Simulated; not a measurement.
# CrNaS2, B3LYP: a self-consistent calculation at fixed positions

Program: an electronic-structure code (development build), plane waves with its own PAW datasets. The cell matches entry 1527169 of the Crystallography Open Database, at 0.987 times its volume per atom.

## Input

Lengths are in Å, energies in eV and positions fractional. Keys for the starting density, mixing and convergence are left out.

```yaml
crystal:
  lattice:
    - [0.0, -1.819989, 3.010166]
    - [0.904488, -3.399321, 0.0]
    - [6.840041, 0.0, 0.0]
  atoms:
    - { symbol: Cr, position: [0.0, 0.0, 0.0], spin: 3.0 }
    - { symbol: Na, position: [0.5, 0.0, 0.5] }
    - { symbol: S, position: [0.264, 0.472, 0.792] }
    - { symbol: S, position: [0.736, 0.528, 0.208] }
kpoints:
  mp_grid: { grid: [6, 6, 3], shift: [0, 0, 0] }
magnetization:
  spin_polarized: true
scf:
  occupations: { method: fermi_dirac }
hamiltonian:
  pseudopotentials: { kind: paw }
  xc: b3lyp
basis:
  ecutwfc: 420
```

## Result

- Free energy: -6691.3414 eV per cell, -1672.8354 eV per atom (its zero depends on the PAW datasets)
- Energy extrapolated to zero smearing: -6691.3414 eV per cell
- Valence electrons: 35
- k-points at the start of the run: 34
- Spin: collinear
- Total spin moment of the cell: about 3.0 μB

Electrons near each atom are the smooth valence density's integral over a sphere (radii in Å: Cr 1.40, Na 1.40, S 1.32). The spheres may overlap, only waves up to 11 Å⁻¹ are summed, and the values aren't ionic charges. The spin moments are the program's own, from other spheres that don't overlap.

| Atom | Electrons | Spin moment, μB |
|---|---|---|
| Cr 1 | 13.26 | 2.84 |
| Na 2 | 8.35 | 0.00 |
| S 3 | 5.49 | -0.06 |
| S 4 | 5.49 | -0.06 |

Long-wave Fourier components of the smooth valence density, as its integral over the cell times exp(-iG·r), in electrons:

| h k l | d, Å | Re | Im |
|---|---|---|---|
| 0 0 1 | 6.532 | 7.05 | 0.00 |
| 0 0 2 | 3.266 | 11.3 | 0.00 |
| 0 1 1 | 3.010 | 2.21 | 0.00 |
| 1 0 0 | 3.010 | 2.21 | 0.00 |
| 1 1 0 | 3.010 | 2.21 | 0.00 |
| 1 1 1 | 2.909 | 10.7 | 0.00 |
| 0 1 0 | 2.909 | 10.7 | 0.00 |
| 1 0 -1 | 2.909 | 10.7 | 0.00 |
| 0 1 2 | 2.587 | 18.4 | 0.00 |
| 1 0 1 | 2.587 | 18.4 | 0.00 |
| 1 1 -1 | 2.587 | 18.4 | 0.00 |
| 0 1 -1 | 2.405 | 0.51 | 0.00 |
| 1 0 -2 | 2.405 | 0.51 | 0.00 |
| 1 1 2 | 2.405 | 0.51 | 0.00 |

This state isn't known to be the ground state. A hybrid can settle in a wrong state on a partly filled d or f shell, so these values are doubtful.
